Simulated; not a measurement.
# Bi2Cd2H2S4, a composed functional: a self-consistent calculation at fixed positions

Program: an electronic-structure code (development build), plane waves with its own PAW datasets. The cell is a known structure type with other elements put in, then strained and with its atoms displaced. It was generated, and needn't be a real material.

## Input

Lengths are in Å, energies in eV and positions fractional. Keys for the starting density, mixing and convergence are left out.

```yaml
crystal:
  lattice:
    - [-0.002807, 3.739443, -0.003589]
    - [6.098344, -1.874295, 0.003808]
    - [0.136753, 0.00862, -9.092379]
  atoms:
    - { symbol: Bi, position: [0.286636, 0.584133, 0.312889] }
    - { symbol: Bi, position: [0.679369, 0.430571, 0.690435] }
    - { symbol: Cd, position: [0.986297, 0.997344, 0.500599] }
    - { symbol: Cd, position: [0.993859, 0.002413, 0.004489] }
    - { symbol: H, position: [0.364825, 0.724279, 0.921756] }
    - { symbol: H, position: [0.648413, 0.281957, 0.07532] }
    - { symbol: S, position: [0.928436, 0.841459, 0.254811] }
    - { symbol: S, position: [0.075706, 0.154523, 0.731142] }
    - { symbol: S, position: [0.354026, 0.707294, 0.56921] }
    - { symbol: S, position: [0.648545, 0.28413, 0.442659] }
kpoints:
  mp_grid: { grid: [5, 3, 2], shift: [0.0, 0.5, 0.0] }
magnetization:
  spin_polarized: false
scf:
  occupations: { method: fermi_dirac }
  lower_state_search: "off"
hamiltonian:
  pseudopotentials: { kind: paw }
  xc: { exchange: r2scan, correlation: pbe }
basis:
  ecutwfc: 500
```

## Result

- Free energy: -45009.1308 eV per cell, -4500.9131 eV per atom (its zero depends on the PAW datasets)
- Energy extrapolated to zero smearing: -45009.1308 eV per cell
- Valence electrons: 96
- k-points at the start of the run: 16
- Spin: not polarised

Electrons near each atom are the smooth valence density's integral over a sphere (radii in Å: Bi 1.40, Cd 1.40, H 0.66, S 1.32). The spheres may overlap, only waves up to 11 Å⁻¹ are summed, and the values aren't ionic charges.

| Atom | Electrons |
|---|---|
| Bi 1 | 12.85 |
| Bi 2 | 12.87 |
| Cd 3 | 18.97 |
| Cd 4 | 18.48 |
| H 5 | 0.54 |
| H 6 | 0.54 |
| S 7 | 5.63 |
| S 8 | 5.62 |
| S 9 | 5.57 |
| S 10 | 5.56 |

Long-wave Fourier components of the smooth valence density, as its integral over the cell times exp(-iG·r), in electrons:

| h k l | d, Å | Re | Im |
|---|---|---|---|
| 0 0 1 | 9.092 | -19.4 | 0.03 |
| 0 1 0 | 6.096 | 16.4 | 1.00 |
| 0 1 1 | 5.098 | 21.9 | -1.46 |
| 0 1 -1 | 5.029 | -4.12 | 0.54 |
| 0 0 2 | 4.546 | 16.0 | -1.87 |
| 0 1 2 | 3.670 | 33.3 | -1.98 |
| 0 1 -2 | 3.619 | 40.1 | 0.13 |
| 1 -1 0 | 3.577 | 27.5 | 1.44 |
| 1 0 0 | 3.574 | 24.5 | 1.21 |
| 1 0 1 | 3.333 | -5.60 | -2.42 |
| 1 -1 -1 | 3.331 | -7.07 | -2.44 |
| 1 -1 1 | 3.325 | 13.4 | 1.61 |
| 1 0 -1 | 3.319 | 14.0 | 1.97 |
| 0 2 0 | 3.048 | 27.9 | -1.06 |

This state isn't known to be the ground state.
